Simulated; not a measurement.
# TeK2Cl6, a composed functional: a self-consistent calculation at fixed positions

Program: an electronic-structure code (development build), plane waves with its own PAW datasets. The cell is a slab in vacuum. It was generated, and needn't be a real material.

## Input

Lengths are in Å, energies in eV and positions fractional. Keys for the starting density, mixing and convergence are left out.

```yaml
crystal:
  lattice:
    - [12.72592, 0.0, 0.0]
    - [2.184665, -6.925443, 0.0]
    - [0.0, 0.0, 18.70357841]
  atoms:
    - { symbol: Te, position: [0.22067, 0.134973, 0.50505981] }
    - { symbol: K, position: [0.863969, 0.322043, 0.4613129] }
    - { symbol: K, position: [0.581306, 0.960669, 0.53708325] }
    - { symbol: Cl, position: [0.592901, 0.465243, 0.54554151] }
    - { symbol: Cl, position: [0.862118, 0.813599, 0.45692339] }
    - { symbol: Cl, position: [0.361205, 0.319019, 0.45485864] }
    - { symbol: Cl, position: [0.089834, 0.457457, 0.53879402] }
    - { symbol: Cl, position: [0.090603, 0.95477, 0.54381049] }
    - { symbol: Cl, position: [0.361156, 0.814396, 0.45445849] }
kpoints:
  mp_grid: { grid: [2, 3, 1], shift: [0.5, 0.0, 0.0] }
magnetization:
  spin_polarized: false
scf:
  occupations: { method: cold, width: 0.0162 }
  lower_state_search: "off"
hamiltonian:
  pseudopotentials: { kind: paw }
  xc: { exchange: r2scan, correlation: pbesol }
efield:
  axis: 3
  dipole_correction: true
basis:
  ecutwfc: 500
```

## Result

- Free energy: -16623.0205 eV per cell, -1847.0023 eV per atom (its zero depends on the PAW datasets)
- Energy extrapolated to zero smearing: -16623.0205 eV per cell
- Valence electrons: 76
- k-points at the start of the run: 3
- Spin: not polarised

Electrons near each atom are the smooth valence density's integral over a sphere (radii in Å: Te 1.40, K 1.40, Cl 1.28). The spheres may overlap, only waves up to 11 Å⁻¹ are summed, and the values aren't ionic charges.

| Atom | Electrons |
|---|---|
| Te 1 | 13.68 |
| K 2 | 7.77 |
| K 3 | 7.77 |
| Cl 4 | 6.12 |
| Cl 5 | 6.13 |
| Cl 6 | 6.11 |
| Cl 7 | 6.14 |
| Cl 8 | 6.15 |
| Cl 9 | 6.10 |

Long-wave Fourier components of the smooth valence density, as its integral over the cell times exp(-iG·r), in electrons:

| h k l | d, Å | Re | Im |
|---|---|---|---|
| 0 0 1 | 18.704 | -72.6 | 0.14 |
| 1 0 0 | 12.136 | 2.34 | -13.2 |
| 1 0 1 | 10.181 | -2.09 | 12.7 |
| 1 0 -1 | 10.181 | -2.65 | 13.1 |
| 0 0 2 | 9.352 | 63.1 | -0.34 |
| 1 0 2 | 7.408 | 1.84 | -11.5 |
| 1 0 -2 | 7.408 | 3.05 | -12.7 |
| 1 1 0 | 6.988 | -9.55 | -12.2 |
| 0 1 0 | 6.925 | 9.13 | -10.5 |
| 1 1 1 | 6.546 | 10.1 | 12.1 |
| 1 1 -1 | 6.546 | 8.96 | 11.9 |
| 0 1 1 | 6.495 | -8.74 | 10.9 |
| 0 1 -1 | 6.495 | -9.34 | 10.0 |
| 0 0 3 | 6.234 | -49.6 | 0.62 |

This state isn't known to be the ground state.
